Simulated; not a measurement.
# Fe2B4, PBE with spin-orbit coupling: a self-consistent calculation at fixed positions

Program: an electronic-structure code (development build), plane waves with its own PAW datasets. The cell is a known structure type with other elements put in, then strained and with its atoms displaced. It was generated, and needn't be a real material.

## Input

Lengths are in Å, energies in eV and positions fractional. Keys for the starting density, mixing and convergence are left out.

```yaml
crystal:
  lattice:
    - [1.415182, 2.431466, 0.038036]
    - [-1.405236, 2.425723, 0.01337]
    - [0.063605, 0.076531, 6.97752]
  atoms:
    - { symbol: Fe, position: [0.329023, 0.339558, 0.240042], spin: 4, spin_axis: [0.00911, 0.01097, 0.9999] }
    - { symbol: Fe, position: [0.645565, 0.646015, 0.740702], spin: -4, spin_axis: [0.00911, 0.01097, 0.9999] }
    - { symbol: B, position: [0.312974, 0.295508, 0.544061] }
    - { symbol: B, position: [0.626035, 0.682039, 0.050443] }
    - { symbol: B, position: [0.30156, 0.326351, 0.976234] }
    - { symbol: B, position: [0.62357, 0.695608, 0.469152] }
kpoints:
  mp_grid: { grid: [7, 7, 3], shift: [0.0, 0.0, 0.0] }
magnetization:
  noncollinear: true
  spin_orbit: true
scf:
  occupations: { method: fermi_dirac }
hamiltonian:
  pseudopotentials: { kind: paw_fr }
  xc: pbe
basis:
  ecutwfc: 420
```

## Result

- Free energy: -9585.3303 eV per cell, -1597.5550 eV per atom (its zero depends on the PAW datasets)
- Energy extrapolated to zero smearing: -9585.2789 eV per cell
- Valence electrons: 44
- k-points at the start of the run: 147
- Spin: spinor wavefunctions
- Total spin moment of the cell: about (0.0, 0.0, 0.0) μB

Electrons near each atom are the smooth valence density's integral over a sphere (radii in Å: Fe 1.40, B 1.15). The spheres may overlap, only waves up to 11 Å⁻¹ are summed, and the values aren't ionic charges. The spin moments are the program's own, under a smooth weight round each atom that overlaps its neighbours', so an atom can show some of a neighbour's spin and they needn't add up to the total.

| Atom | Electrons | Spin moment (x, y, z), μB |
|---|---|---|
| Fe 1 | 16.62 | 0.00, 0.01, 0.69 |
| Fe 2 | 16.44 | -0.01, -0.01, -0.74 |
| B 3 | 3.59 | 0.00, 0.00, -0.01 |
| B 4 | 3.60 | 0.00, 0.00, 0.02 |
| B 5 | 3.60 | 0.00, 0.00, 0.05 |
| B 6 | 3.59 | 0.00, 0.00, -0.03 |

Long-wave Fourier components of the smooth valence density, as its integral over the cell times exp(-iG·r), in electrons:

| h k l | d, Å | Re | Im |
|---|---|---|---|
| 0 0 1 | 6.976 | 0.05 | -0.21 |
| 0 0 2 | 3.488 | -18.4 | -3.84 |
| 1 0 0 | 2.443 | -12.9 | -1.33 |
| 0 1 0 | 2.435 | -12.7 | -0.51 |
| 1 1 0 | 2.428 | -9.62 | -1.41 |
| 0 0 3 | 2.325 | -0.16 | -0.20 |
| 1 0 1 | 2.325 | -15.2 | -2.13 |
| 1 1 1 | 2.309 | 16.9 | 3.27 |
| 0 1 -1 | 2.302 | 14.6 | -0.30 |
| 0 1 1 | 2.295 | -15.1 | -1.62 |
| 1 0 -1 | 2.287 | 15.3 | 0.07 |
| 1 1 -1 | 2.278 | -16.7 | -0.92 |
| 1 0 2 | 2.026 | 7.84 | 1.77 |
| 1 1 2 | 2.013 | 4.99 | 1.53 |

This state isn't known to be the ground state.
